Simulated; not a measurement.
# S2Au2, PBE: a self-consistent calculation at fixed positions

Program: an electronic-structure code (development build), plane waves with its own PAW datasets. The cell is a known structure type with other elements put in, at an estimated volume. It was generated, and needn't be a real material.

## Input

Lengths are in Å, energies in eV and positions fractional. Keys for the starting density, mixing and convergence are left out.

```yaml
crystal:
  lattice:
    - [3.892697, 0.0, 0.0]
    - [1.946348, -5.495149, 0.0]
    - [0.0, 0.0, -4.464419]
  atoms:
    - { symbol: S, position: [0.1424, 0.7152, 0.75] }
    - { symbol: S, position: [0.8576, 0.2848, 0.25] }
    - { symbol: Au, position: [0.426, 0.148, 0.75] }
    - { symbol: Au, position: [0.574, 0.852, 0.25] }
kpoints:
  mp_grid: { grid: [5, 4, 4], shift: [0.0, 0.0, 0.0] }
magnetization:
  spin_polarized: false
scf:
  occupations: { method: cold, width: 0.05 }
  lower_state_search: "off"
hamiltonian:
  pseudopotentials: { kind: paw }
  xc: pbe
basis:
  ecutwfc: 420
```

## Result

- Free energy: -28099.3598 eV per cell, -7024.8399 eV per atom (its zero depends on the PAW datasets)
- Energy extrapolated to zero smearing: -28099.3592 eV per cell
- Valence electrons: 50
- k-points at the start of the run: 33
- Spin: not polarised

Electrons near each atom are the smooth valence density's integral over a sphere (radii in Å: S 1.32, Au 1.40). The spheres may overlap, only waves up to 11 Å⁻¹ are summed, and the values aren't ionic charges.

| Atom | Electrons |
|---|---|
| S 1 | 4.85 |
| S 2 | 4.85 |
| Au 3 | 17.55 |
| Au 4 | 17.55 |

Long-wave Fourier components of the smooth valence density, as its integral over the cell times exp(-iG·r), in electrons:

| h k l | d, Å | Re | Im |
|---|---|---|---|
| 0 1 0 | 5.495 | 17.4 | 0.00 |
| 1 0 0 | 3.669 | -20.0 | 0.00 |
| 1 1 0 | 3.669 | -20.0 | 0.00 |
| 0 1 1 | 3.465 | 14.8 | 0.00 |
| 0 1 -1 | 3.465 | -14.8 | 0.00 |
| 1 0 1 | 2.835 | 13.4 | 0.00 |
| 1 0 -1 | 2.835 | -13.4 | 0.00 |
| 1 1 1 | 2.835 | -13.4 | 0.00 |
| 1 1 -1 | 2.835 | 13.4 | 0.00 |
| 0 2 0 | 2.748 | -9.84 | 0.00 |
| 1 -1 0 | 2.668 | -7.27 | 0.00 |
| 1 2 0 | 2.668 | -7.26 | 0.00 |
| 0 2 1 | 2.340 | 18.3 | 0.00 |
| 0 2 -1 | 2.340 | -18.3 | 0.00 |

This state isn't known to be the ground state.
